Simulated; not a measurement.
# Ag2La2S4, PBE: a self-consistent calculation at fixed positions

Program: an electronic-structure code (development build), plane waves with its own PAW datasets. The cell is a known structure type with other elements put in, at an estimated volume. It was generated, and needn't be a real material.

## Input

Lengths are in Å, energies in eV and positions fractional. Keys for the starting density, mixing and convergence are left out.

```yaml
crystal:
  lattice:
    - [4.10914, 0.0, 0.0]
    - [0.0, 4.10914, 0.0]
    - [0.0, 0.0, 10.168683]
  atoms:
    - { symbol: Ag, position: [0.75, 0.25, 0.0] }
    - { symbol: Ag, position: [0.25, 0.75, 0.0] }
    - { symbol: La, position: [0.25, 0.25, 0.7651] }
    - { symbol: La, position: [0.75, 0.75, 0.2349] }
    - { symbol: S, position: [0.25, 0.25, 0.322] }
    - { symbol: S, position: [0.75, 0.75, 0.678] }
    - { symbol: S, position: [0.75, 0.25, 0.5] }
    - { symbol: S, position: [0.25, 0.75, 0.5] }
kpoints:
  mp_grid: { grid: [5, 5, 2], shift: [0.5, 0.5, 0.0] }
magnetization:
  spin_polarized: false
scf:
  occupations: { method: gaussian, width: 0.1649 }
  lower_state_search: "off"
hamiltonian:
  pseudopotentials: { kind: paw }
  xc: pbe
basis:
  ecutwfc: 420
```

## Result

- Free energy: -31292.2621 eV per cell, -3911.5328 eV per atom (its zero depends on the PAW datasets)
- Energy extrapolated to zero smearing: -31292.2298 eV per cell
- Valence electrons: 84
- k-points at the start of the run: 12
- Spin: not polarised

Electrons near each atom are the smooth valence density's integral over a sphere (radii in Å: Ag 1.40, La 1.40, S 1.32). The spheres may overlap, only waves up to 11 Å⁻¹ are summed, and the values aren't ionic charges.

| Atom | Electrons |
|---|---|
| Ag 1 | 18.10 |
| Ag 2 | 18.10 |
| La 3 | 8.17 |
| La 4 | 8.17 |
| S 5 | 5.28 |
| S 6 | 5.28 |
| S 7 | 5.05 |
| S 8 | 5.05 |

Long-wave Fourier components of the smooth valence density, as its integral over the cell times exp(-iG·r), in electrons:

| h k l | d, Å | Re | Im |
|---|---|---|---|
| 0 0 1 | 10.169 | 22.3 | 0.00 |
| 0 0 2 | 5.084 | 21.5 | 0.00 |
| 0 1 1 | 3.810 | 4.50 | 0.00 |
| 0 1 -1 | 3.810 | -4.50 | 0.00 |
| 1 0 1 | 3.810 | 4.50 | 0.00 |
| 1 0 -1 | 3.810 | -4.50 | 0.00 |
| 0 0 3 | 3.390 | 24.8 | 0.00 |
| 0 1 2 | 3.196 | 6.10 | 0.00 |
| 0 1 -2 | 3.196 | -6.10 | 0.00 |
| 1 0 2 | 3.196 | 6.10 | 0.00 |
| 1 0 -2 | 3.196 | -6.10 | 0.00 |
| 1 1 0 | 2.906 | 16.8 | 0.00 |
| 1 -1 0 | 2.906 | -16.8 | 0.00 |
| 1 1 1 | 2.794 | 20.6 | 0.00 |

This state isn't known to be the ground state.
